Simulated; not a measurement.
# SnTl2As2S6, a composed functional: a self-consistent calculation at fixed positions

Program: an electronic-structure code (development build), plane waves with its own PAW datasets. The cell is strained, with displaced atoms. It was generated, and needn't be a real material.

## Input

Lengths are in Å, energies in eV and positions fractional. Keys for the starting density, mixing and convergence are left out.

```yaml
crystal:
  lattice:
    - [6.731396, -0.058495, -0.148738]
    - [-3.416356, 6.072774, -0.078988]
    - [-0.159515, -0.189912, 7.024098]
  atoms:
    - { symbol: Sn, position: [0.988134, 0.988418, 0.026538] }
    - { symbol: Tl, position: [0.347631, 0.654946, 0.390599] }
    - { symbol: Tl, position: [0.660312, 0.331093, 0.612064] }
    - { symbol: As, position: [0.33358, 0.653892, 0.915777] }
    - { symbol: As, position: [0.681549, 0.327043, 0.066128] }
    - { symbol: S, position: [0.211694, 0.327409, 0.781382] }
    - { symbol: S, position: [0.665898, 0.883453, 0.784278] }
    - { symbol: S, position: [0.115309, 0.778757, 0.762544] }
    - { symbol: S, position: [0.796719, 0.651505, 0.227024] }
    - { symbol: S, position: [0.328872, 0.118163, 0.233773] }
    - { symbol: S, position: [0.868505, 0.210956, 0.225075] }
kpoints:
  mp_grid: { grid: [3, 3, 3], shift: [0.5, 0.0, 0.5] }
magnetization:
  spin_polarized: false
scf:
  occupations: { method: fermi_dirac, width: 0.0194 }
  lower_state_search: "off"
hamiltonian:
  pseudopotentials: { kind: paw }
  xc: { exchange: pbe, correlation: lda }
basis:
  ecutwfc: 420
```

## Result

- Free energy: -44463.5378 eV per cell, -4042.1398 eV per atom (its zero depends on the PAW datasets)
- Energy extrapolated to zero smearing: -44463.5378 eV per cell
- Valence electrons: 106
- k-points at the start of the run: 14
- Spin: not polarised

Electrons near each atom are the smooth valence density's integral over a sphere (radii in Å: Sn 1.40, Tl 1.40, As 1.40, S 1.32). The spheres may overlap, only waves up to 11 Å⁻¹ are summed, and the values aren't ionic charges.

| Atom | Electrons |
|---|---|
| Sn 1 | 12.28 |
| Tl 2 | 11.15 |
| Tl 3 | 11.16 |
| As 4 | 14.26 |
| As 5 | 14.23 |
| S 6 | 5.40 |
| S 7 | 5.39 |
| S 8 | 5.31 |
| S 9 | 5.39 |
| S 10 | 5.34 |
| S 11 | 5.53 |

Long-wave Fourier components of the smooth valence density, as the integral over the cell of the density times exp(-iG·r), in electrons:

| h k l | d, Å | Re | Im |
|---|---|---|---|
| 0 0 1 | 7.012 | 23.7 | -0.54 |
| 0 1 0 | 6.036 | -9.05 | -0.74 |
| 1 -1 0 | 5.923 | -7.25 | 1.41 |
| 1 0 0 | 5.829 | -7.52 | 1.83 |
| 0 1 -1 | 4.699 | 13.2 | 1.97 |
| 1 0 -1 | 4.633 | 2.63 | 4.67 |
| 1 -1 -1 | 4.556 | 11.3 | 2.77 |
| 1 -1 1 | 4.494 | 0.45 | -0.71 |
| 0 1 1 | 4.459 | 1.73 | -2.73 |
| 1 0 1 | 4.346 | 14.8 | -0.43 |
| 0 0 2 | 3.506 | 5.24 | -1.08 |
| 1 -2 0 | 3.482 | 38.8 | -4.77 |
| 1 1 0 | 3.425 | 38.9 | 2.03 |
| 2 -1 0 | 3.363 | 38.2 | -5.38 |

This state isn't known to be the ground state.
